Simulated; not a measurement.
# N2F6H6Ga2, PBE: a self-consistent calculation at fixed positions

Program: an electronic-structure code (development build), plane waves with its own PAW datasets. The cell is strained, with displaced atoms. It was generated, and needn't be a real material.

## Input

Lengths are in Å, energies in eV and positions fractional. Keys for the starting density, mixing and convergence are left out.

```yaml
crystal:
  lattice:
    - [-5.554514, 0.030291, -0.003959]
    - [0.030291, -5.460087, -0.015839]
    - [-0.011559, 2.744391, 5.010792]
  atoms:
    - { symbol: "N", position: [0.788271, 0.333182, 0.161204] }
    - { symbol: "N", position: [0.207505, 0.844972, 0.191153] }
    - { symbol: F, position: [0.735989, 0.965206, 0.42564] }
    - { symbol: F, position: [0.259444, 0.478257, 0.428572] }
    - { symbol: F, position: [0.48988, 0.403724, 0.811994] }
    - { symbol: F, position: [0.477113, 0.895426, 0.7966] }
    - { symbol: H, position: [0.70072, 0.552263, 0.265935] }
    - { symbol: H, position: [0.280803, 0.727433, 0.245997] }
    - { symbol: H, position: [0.286002, 0.052517, 0.274089] }
    - { symbol: H, position: [0.717185, 0.210802, 0.256231] }
    - { symbol: Ga, position: [0.758662, 0.160611, 0.808369] }
    - { symbol: Ga, position: [0.254066, 0.6607, 0.797878] }
    - { symbol: H, position: [0.963923, 0.361055, 0.242664] }
    - { symbol: H, position: [0.062117, 0.873091, 0.240726] }
    - { symbol: F, position: [0.025876, 0.394656, 0.774286] }
    - { symbol: F, position: [0.012167, 0.90168, 0.810048] }
kpoints:
  mp_grid: { grid: [3, 4, 4], shift: [0.0, 0.0, 0.5] }
magnetization:
  spin_polarized: false
scf:
  occupations: { method: fermi_dirac }
  lower_state_search: "off"
hamiltonian:
  pseudopotentials: { kind: paw }
  xc: pbe
basis:
  ecutwfc: 420
```

## Result

- Free energy: -13285.0640 eV per cell, -830.3165 eV per atom (its zero depends on the PAW datasets)
- Energy extrapolated to zero smearing: -13285.0640 eV per cell
- Valence electrons: 84
- k-points at the start of the run: 24
- Spin: not polarised

Electrons near each atom are the smooth valence density's integral over a sphere (radii in Å: N 1.02, F 0.96, H 0.66, Ga 1.40). The spheres may overlap, only waves up to 11 Å⁻¹ are summed, and the values aren't ionic charges.

| Atom | Electrons |
|---|---|
| N 1 | 5.41 |
| N 2 | 5.75 |
| F 3 | 6.69 |
| F 4 | 6.73 |
| F 5 | 6.74 |
| F 6 | 6.79 |
| H 7 | 0.71 |
| H 8 | 1.12 |
| H 9 | 0.83 |
| H 10 | 0.78 |
| Ga 11 | 12.83 |
| Ga 12 | 13.60 |
| H 13 | 0.87 |
| H 14 | 1.36 |
| F 15 | 6.76 |
| F 16 | 6.77 |

Long-wave Fourier components of the smooth valence density, as its integral over the cell times exp(-iG·r), in electrons:

| h k l | d, Å | Re | Im |
|---|---|---|---|
| 1 0 0 | 5.554 | 2.38 | -3.22 |
| 0 0 1 | 5.003 | 7.02 | 27.1 |
| 0 1 -1 | 4.804 | 0.53 | -0.18 |
| 0 1 0 | 4.781 | 0.29 | 0.45 |
| 1 0 -1 | 3.720 | -1.39 | 2.16 |
| 1 0 1 | 3.715 | 3.44 | -0.97 |
| 1 -1 1 | 3.650 | -19.2 | -18.9 |
| 1 -1 0 | 3.642 | -21.1 | 17.9 |
| 1 1 -1 | 3.618 | 20.2 | -17.9 |
| 1 1 0 | 3.605 | 22.7 | 15.7 |
| 0 1 -2 | 2.853 | 0.93 | -2.64 |
| 0 1 1 | 2.839 | 0.97 | -1.63 |
| 2 0 0 | 2.777 | -13.8 | 0.36 |
| 0 2 -1 | 2.730 | -13.3 | 3.06 |

This state isn't known to be the ground state.
